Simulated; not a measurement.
# K3AlF6, revPBE: a self-consistent calculation at fixed positions

Program: an electronic-structure code (development build), plane waves with its own PAW datasets. The cell is a known structure type with other elements put in, at an estimated volume. It was generated, and needn't be a real material.

## Input

Lengths are in Å, energies in eV and positions fractional. Keys for the starting density, mixing and convergence are left out.

```yaml
crystal:
  lattice:
    - [0.0, 4.440724, 4.440724]
    - [4.440724, 0.0, 4.440724]
    - [4.440724, 4.440724, 0.0]
  atoms:
    - { symbol: K, position: [0.0, 0.0, 0.0] }
    - { symbol: K, position: [0.25, 0.25, 0.25] }
    - { symbol: K, position: [0.75, 0.75, 0.75] }
    - { symbol: Al, position: [0.5, 0.5, 0.5] }
    - { symbol: F, position: [0.2838, 0.2838, 0.7162] }
    - { symbol: F, position: [0.7162, 0.7162, 0.2838] }
    - { symbol: F, position: [0.7162, 0.2838, 0.2838] }
    - { symbol: F, position: [0.2838, 0.7162, 0.7162] }
    - { symbol: F, position: [0.2838, 0.7162, 0.2838] }
    - { symbol: F, position: [0.7162, 0.2838, 0.7162] }
kpoints:
  mp_grid: { grid: [4, 4, 4], shift: [0.0, 0.0, 0.0] }
magnetization:
  spin_polarized: false
scf:
  occupations: { method: fermi_dirac }
  lower_state_search: "off"
hamiltonian:
  pseudopotentials: { kind: paw }
  xc: revpbe
basis:
  ecutwfc: 420
```

## Result

- Free energy: -10035.8985 eV per cell, -1003.5898 eV per atom (its zero depends on the PAW datasets)
- Energy extrapolated to zero smearing: -10035.8985 eV per cell
- Valence electrons: 72
- k-points at the start of the run: 8
- Spin: not polarised

Electrons near each atom are the smooth valence density's integral over a sphere (radii in Å: K 1.40, Al 1.40, F 0.96). The spheres may overlap, only waves up to 11 Å⁻¹ are summed, and the values aren't ionic charges.

| Atom | Electrons |
|---|---|
| K 1 | 7.93 |
| K 2 | 7.78 |
| K 3 | 7.78 |
| Al 4 | 3.23 |
| F 5 | 6.73 |
| F 6 | 6.73 |
| F 7 | 6.73 |
| F 8 | 6.73 |
| F 9 | 6.73 |
| F 10 | 6.73 |

Long-wave Fourier components of the smooth valence density, as its integral over the cell times exp(-iG·r), in electrons:

| h k l | d, Å | Re | Im |
|---|---|---|---|
| 0 0 1 | 5.128 | -2.69 | 0.00 |
| 0 1 0 | 5.128 | -2.69 | 0.00 |
| 1 0 0 | 5.128 | -2.69 | 0.00 |
| 1 1 1 | 5.128 | -2.69 | 0.00 |
| 0 1 1 | 4.441 | 8.61 | 0.00 |
| 1 0 1 | 4.441 | 8.61 | 0.00 |
| 1 1 0 | 4.441 | 8.61 | 0.00 |
| 0 1 -1 | 3.140 | 6.88 | 0.00 |
| 1 0 -1 | 3.140 | 6.88 | 0.00 |
| 1 1 2 | 3.140 | 6.88 | 0.00 |
| 1 2 1 | 3.140 | 6.88 | 0.00 |
| 1 -1 0 | 3.140 | 6.88 | 0.00 |
| 2 1 1 | 3.140 | 6.88 | 0.00 |
| 1 1 -1 | 2.678 | 6.18 | 0.00 |

This state isn't known to be the ground state.
